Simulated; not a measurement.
# Ni2SrSb2, HSE06: a self-consistent calculation at fixed positions

Program: an electronic-structure code (development build), plane waves with its own PAW datasets. The cell matches entry 1538260 of the Crystallography Open Database, at 1.010 times its volume per atom.

## Input

Lengths are in Å, energies in eV and positions fractional. Keys for the starting density, mixing and convergence are left out.

```yaml
crystal:
  lattice:
    - [0.0, 4.43515, 0.0]
    - [4.43515, 0.0, 0.0]
    - [2.217575, 2.217575, -5.357802]
  atoms:
    - { symbol: Ni, position: [0.75, 0.25, 0.5], spin: 2.0 }
    - { symbol: Ni, position: [0.25, 0.75, 0.5], spin: 2.0 }
    - { symbol: Sr, position: [0.0, 0.0, 0.0] }
    - { symbol: Sb, position: [0.375, 0.375, 0.25] }
    - { symbol: Sb, position: [0.625, 0.625, 0.75] }
kpoints:
  mp_grid: { grid: [3, 3, 2], shift: [0, 0, 0] }
magnetization:
  spin_polarized: true
scf:
  occupations: { method: fermi_dirac }
hamiltonian:
  pseudopotentials: { kind: paw }
  xc: hse06
basis:
  ecutwfc: 420
```

## Result

The hybrid ran on the mesh above. Its free energy and density were then corrected to a 5×5×4 mesh, by adding the change that a PBE run showed between the two meshes.

- Free energy: -28202.3045 eV per cell, -5640.4609 eV per atom (its zero depends on the PAW datasets)
- Valence electrons: 76
- k-points at the start of the run: 8
- Spin: collinear, with every site's spin moment under 0.01 μB

Electrons near each atom are the smooth valence density's integral over a sphere (radii in Å: Ni 1.38, Sr 1.40, Sb 1.40). The spheres may overlap, only waves up to 11 Å⁻¹ are summed, and the values aren't ionic charges.

| Atom | Electrons |
|---|---|
| Ni 1 | 17.67 |
| Ni 2 | 17.67 |
| Sr 3 | 8.05 |
| Sb 4 | 13.32 |
| Sb 5 | 13.32 |

Long-wave Fourier components of the smooth valence density, as the integral over the cell of the density times exp(-iG·r), in electrons:

| h k l | d, Å | Re | Im |
|---|---|---|---|
| 0 0 1 | 5.358 | -25.4 | 0.00 |
| 0 1 0 | 4.098 | -9.28 | 0.00 |
| 0 1 1 | 4.098 | -9.28 | 0.00 |
| 1 0 0 | 4.098 | -9.28 | 0.00 |
| 1 0 1 | 4.098 | -9.28 | 0.00 |
| 1 1 1 | 3.136 | -4.83 | 0.00 |
| 1 -1 0 | 3.136 | -4.83 | 0.00 |
| 0 1 2 | 2.782 | 15.9 | 0.00 |
| 0 1 -1 | 2.782 | 15.9 | 0.00 |
| 1 0 2 | 2.782 | 15.9 | 0.00 |
| 1 0 -1 | 2.782 | 15.9 | 0.00 |
| 1 1 0 | 2.707 | 30.0 | 0.00 |
| 1 1 2 | 2.707 | 30.0 | 0.00 |
| 1 -1 1 | 2.707 | 30.0 | 0.00 |

This state isn't known to be the ground state.
